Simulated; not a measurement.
# H3LiEu, PBE: a self-consistent calculation at fixed positions

Program: an electronic-structure code (development build), plane waves with its own PAW datasets. The cell is strained, with displaced atoms. It was generated, and needn't be a real material.

## Input

Lengths are in Å, energies in eV and positions fractional. Keys for the starting density, mixing and convergence are left out.

```yaml
crystal:
  lattice:
    - [3.885228, -0.052545, -0.05419]
    - [-0.052545, 3.861845, -0.000768]
    - [-0.05419, -0.000768, 3.75338]
  atoms:
    - { symbol: H, position: [0.492091, 0.006643, 0.00656] }
    - { symbol: H, position: [0.996369, 0.490665, 0.012466] }
    - { symbol: H, position: [0.990792, 0.991691, 0.496454] }
    - { symbol: Li, position: [0.011043, 0.99192, 0.999018] }
    - { symbol: Eu, position: [0.493864, 0.490833, 0.502371] }
kpoints:
  mp_grid: { grid: [5, 5, 5], shift: [0.0, 0.0, 0.0] }
magnetization:
  spin_polarized: false
scf:
  occupations: { method: fermi_dirac }
  lower_state_search: "off"
hamiltonian:
  pseudopotentials: { kind: paw }
  xc: pbe
basis:
  ecutwfc: 420
```

## Result

- Free energy: -9014.4182 eV per cell, -1802.8836 eV per atom (its zero depends on the PAW datasets)
- Energy extrapolated to zero smearing: -9014.0367 eV per cell
- Valence electrons: 23
- k-points at the start of the run: 63
- Spin: not polarised

Electrons near each atom are the smooth valence density's integral over a sphere (radii in Å: H 0.66, Li 1.40, Eu 1.40). The spheres may overlap, only waves up to 11 Å⁻¹ are summed, and the values aren't ionic charges.

| Atom | Electrons |
|---|---|
| H 1 | 0.63 |
| H 2 | 0.63 |
| H 3 | 0.63 |
| Li 4 | 3.07 |
| Eu 5 | 14.70 |

Long-wave Fourier components of the smooth valence density, as its integral over the cell times exp(-iG·r), in electrons:

| h k l | d, Å | Re | Im |
|---|---|---|---|
| 1 0 0 | 3.883 | -8.66 | -0.58 |
| 0 1 0 | 3.861 | -8.61 | -0.61 |
| 0 0 1 | 3.752 | -8.46 | 0.06 |
| 1 -1 0 | 2.776 | 10.1 | -0.43 |
| 1 0 -1 | 2.737 | 9.95 | 0.32 |
| 1 1 0 | 2.701 | 9.83 | 0.82 |
| 0 1 -1 | 2.692 | 9.80 | 0.59 |
| 0 1 1 | 2.689 | 9.80 | 0.38 |
| 1 0 1 | 2.661 | 9.71 | -0.01 |
| 1 -1 -1 | 2.253 | -7.22 | -0.27 |
| 1 1 -1 | 2.214 | -6.96 | -0.97 |
| 1 -1 1 | 2.211 | -7.00 | 0.07 |
| 1 1 1 | 2.171 | -6.76 | -0.62 |
| 2 0 0 | 1.942 | 8.45 | 0.35 |

This state isn't known to be the ground state.
